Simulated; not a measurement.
# Ag, HSE06: a self-consistent calculation at fixed positions

Program: an electronic-structure code (development build), plane waves with its own PAW datasets. The system is an isolated atom, molecule or cluster in a periodic box.

## Input

Lengths are in Å, energies in eV and positions fractional. Keys for the starting density, mixing and convergence are left out.

```yaml
crystal:
  lattice:
    - [10.40173, 0.0, 0.0]
    - [0.0, 10.316371, 0.0]
    - [0.0, 0.0, 9.971113]
  atoms:
    - { symbol: Ag, position: [0.5, 0.5, 0.5], spin: 1.0 }
kpoints:
  mp_grid: { grid: [1, 1, 1], shift: [0, 0, 0] }
magnetization:
  spin_polarized: true
scf:
  occupations: { method: gaussian, width: 0.0758 }
hamiltonian:
  pseudopotentials: { kind: paw }
  xc: hse06
basis:
  ecutwfc: 420
```

## Result

- Free energy: -7591.4336 eV per cell, -7591.4336 eV per atom (its zero depends on the PAW datasets)
- Valence electrons: 19
- k-points at the start of the run: 1
- Spin: collinear
- Total spin moment of the cell: about 1.0 μB

Electrons near each atom are the smooth valence density's integral over a sphere (radii in Å: Ag 1.40). The spheres may overlap, only waves up to 11 Å⁻¹ are summed, and the values aren't ionic charges. The spin moments are the program's own, from other spheres that don't overlap.

| Atom | Electrons | Spin moment, μB |
|---|---|---|
| Ag 1 | 17.82 | 1.00 |

Long-wave Fourier components of the smooth valence density, as its integral over the cell times exp(-iG·r), in electrons:

| h k l | d, Å | Re | Im |
|---|---|---|---|
| 1 0 0 | 10.402 | -18.3 | 0.00 |
| 0 1 0 | 10.316 | -18.3 | 0.00 |
| 0 0 1 | 9.971 | -18.2 | 0.00 |
| 1 1 0 | 7.325 | 17.6 | 0.00 |
| 1 -1 0 | 7.325 | 17.6 | 0.00 |
| 1 0 1 | 7.198 | 17.5 | 0.00 |
| 1 0 -1 | 7.198 | 17.5 | 0.00 |
| 0 1 1 | 7.170 | 17.5 | 0.00 |
| 0 1 -1 | 7.170 | 17.5 | 0.00 |
| 1 1 1 | 5.903 | -16.9 | 0.00 |
| 1 1 -1 | 5.903 | -16.9 | 0.00 |
| 1 -1 1 | 5.903 | -16.9 | 0.00 |
| 1 -1 -1 | 5.903 | -16.9 | 0.00 |
| 2 0 0 | 5.201 | 16.4 | 0.00 |

This state isn't known to be the ground state.
